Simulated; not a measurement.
# Sc2CeOsC4, a composed functional: a self-consistent calculation at fixed positions

Program: an electronic-structure code (development build), plane waves with its own PAW datasets. The cell is a crystal's, with a point defect. It was generated, and needn't be a real material.

## Input

Lengths are in Å, energies in eV and positions fractional. Keys for the starting density, mixing and convergence are left out.

```yaml
crystal:
  lattice:
    - [-0.150237, 4.772373, 0.13545]
    - [3.552402, -0.11159, -0.068571]
    - [1.82842, 2.143563, -6.512525]
  atoms:
    - { symbol: Sc, position: [0.501677, 0.006663, 0.001726] }
    - { symbol: Sc, position: [0.183189, 0.18788, 0.617309] }
    - { symbol: Ce, position: [0.803113, 0.809376, 0.389102] }
    - { symbol: Os, position: [0.996472, 0.485996, 0.001275] }
    - { symbol: C, position: [0.5346, 0.363582, 0.255572] }
    - { symbol: C, position: [0.213334, 0.386689, 0.250937] }
    - { symbol: C, position: [0.463609, 0.630728, 0.742192] }
    - { symbol: C, position: [0.779093, 0.622998, 0.744888] }
kpoints:
  mp_grid: { grid: [4, 5, 3], shift: [0.0, 0.0, 0.5] }
magnetization:
  spin_polarized: false
scf:
  occupations: { method: fermi_dirac }
  lower_state_search: "off"
hamiltonian:
  pseudopotentials: { kind: paw }
  xc: { exchange: { rpbe: 0.49, slater: 0.51 }, correlation: pbe }
total_charge: 1
basis:
  ecutwfc: 420
```

## Result

- Free energy: -22866.3555 eV per cell, -2858.2944 eV per atom (its zero depends on the PAW datasets)
- Energy extrapolated to zero smearing: -22866.2824 eV per cell
- Valence electrons: 65
- k-points at the start of the run: 31
- Spin: not polarised

Electrons near each atom are the smooth valence density's integral over a sphere (radii in Å: Sc 1.40, Ce 1.40, Os 1.40, C 1.06). The spheres may overlap, only waves up to 11 Å⁻¹ are summed, and the values aren't ionic charges.

| Atom | Electrons |
|---|---|
| Sc 1 | 9.55 |
| Sc 2 | 9.46 |
| Ce 3 | 9.46 |
| Os 4 | 14.63 |
| C 5 | 3.79 |
| C 6 | 3.80 |
| C 7 | 3.80 |
| C 8 | 3.85 |

Long-wave Fourier components of the smooth valence density, as its integral over the cell times exp(-iG·r), in electrons:

| h k l | d, Å | Re | Im |
|---|---|---|---|
| 0 0 1 | 6.535 | 8.77 | 0.03 |
| 1 0 0 | 4.554 | 5.10 | 0.05 |
| 1 0 1 | 4.395 | 4.77 | 0.92 |
| 0 1 1 | 3.453 | -6.31 | -0.02 |
| 0 1 0 | 3.391 | -5.75 | -2.39 |
| 1 0 -1 | 3.306 | -3.64 | 0.35 |
| 0 0 2 | 3.267 | 8.12 | -2.10 |
| 1 0 2 | 3.129 | -3.26 | -0.51 |
| 1 -1 0 | 2.930 | 0.14 | 0.83 |
| 0 1 2 | 2.800 | -4.50 | -1.56 |
| 1 1 1 | 2.763 | 0.59 | 0.01 |
| 1 -1 -1 | 2.740 | -21.3 | -1.71 |
| 0 1 -1 | 2.703 | -4.55 | -0.39 |
| 1 -1 1 | 2.612 | -20.1 | 2.00 |

This state isn't known to be the ground state.
